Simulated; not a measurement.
# RbIO3, a composed functional: a self-consistent calculation at fixed positions

Program: an electronic-structure code (development build), plane waves with its own PAW datasets. The cell is strained, with displaced atoms. It was generated, and needn't be a real material.

## Input

Lengths are in Å, energies in eV and positions fractional. Keys for the starting density, mixing and convergence are left out.

```yaml
crystal:
  lattice:
    - [4.456526, 0.011494, -0.049016]
    - [0.011494, 4.5092, -0.022365]
    - [-0.049016, -0.022365, 4.634505]
  atoms:
    - { symbol: Rb, position: [0.998341, 0.009567, 0.006847] }
    - { symbol: I, position: [0.493224, 0.494811, 0.499882] }
    - { symbol: O, position: [0.493955, 0.502544, 0.993791] }
    - { symbol: O, position: [0.999306, 0.505576, 0.507848] }
    - { symbol: O, position: [0.501406, 0.992185, 0.494023] }
kpoints:
  mp_grid: { grid: [4, 4, 4], shift: [0.0, 0.0, 0.5] }
magnetization:
  spin_polarized: false
scf:
  occupations: { method: gaussian, width: 0.1399 }
  lower_state_search: "off"
hamiltonian:
  pseudopotentials: { kind: paw }
  xc: { exchange: slater, correlation: pbe }
basis:
  ecutwfc: 420
```

## Result

- Free energy: -12061.1761 eV per cell, -2412.2352 eV per atom (its zero depends on the PAW datasets)
- Energy extrapolated to zero smearing: -12061.1725 eV per cell
- Valence electrons: 44
- k-points at the start of the run: 32
- Spin: not polarised

Electrons near each atom are the smooth valence density's integral over a sphere (radii in Å: Rb 1.40, I 1.40, O 0.95). The spheres may overlap, only waves up to 11 Å⁻¹ are summed, and the values aren't ionic charges.

| Atom | Electrons |
|---|---|
| Rb 1 | 7.43 |
| I 2 | 14.72 |
| O 3 | 5.37 |
| O 4 | 5.42 |
| O 5 | 5.41 |

Long-wave Fourier components of the smooth valence density, as the integral over the cell of the density times exp(-iG·r), in electrons:

| h k l | d, Å | Re | Im |
|---|---|---|---|
| 0 0 1 | 4.633 | -12.0 | -0.01 |
| 0 1 0 | 4.509 | -11.9 | -0.25 |
| 1 0 0 | 4.456 | -11.8 | -0.60 |
| 0 1 -1 | 3.247 | 10.3 | 0.52 |
| 1 0 -1 | 3.247 | 10.3 | 0.22 |
| 0 1 1 | 3.216 | 10.2 | -1.01 |
| 1 0 1 | 3.178 | 10.1 | 0.29 |
| 1 1 0 | 3.177 | 10.1 | 0.61 |
| 1 -1 0 | 3.162 | 10.0 | 0.74 |
| 1 1 -1 | 2.648 | 6.59 | -0.67 |
| 1 -1 -1 | 2.622 | 6.43 | 0.34 |
| 1 -1 1 | 2.601 | 6.39 | 0.24 |
| 1 1 1 | 2.594 | 6.37 | -0.74 |
| 0 0 2 | 2.317 | 20.8 | -0.01 |

This state isn't known to be the ground state.
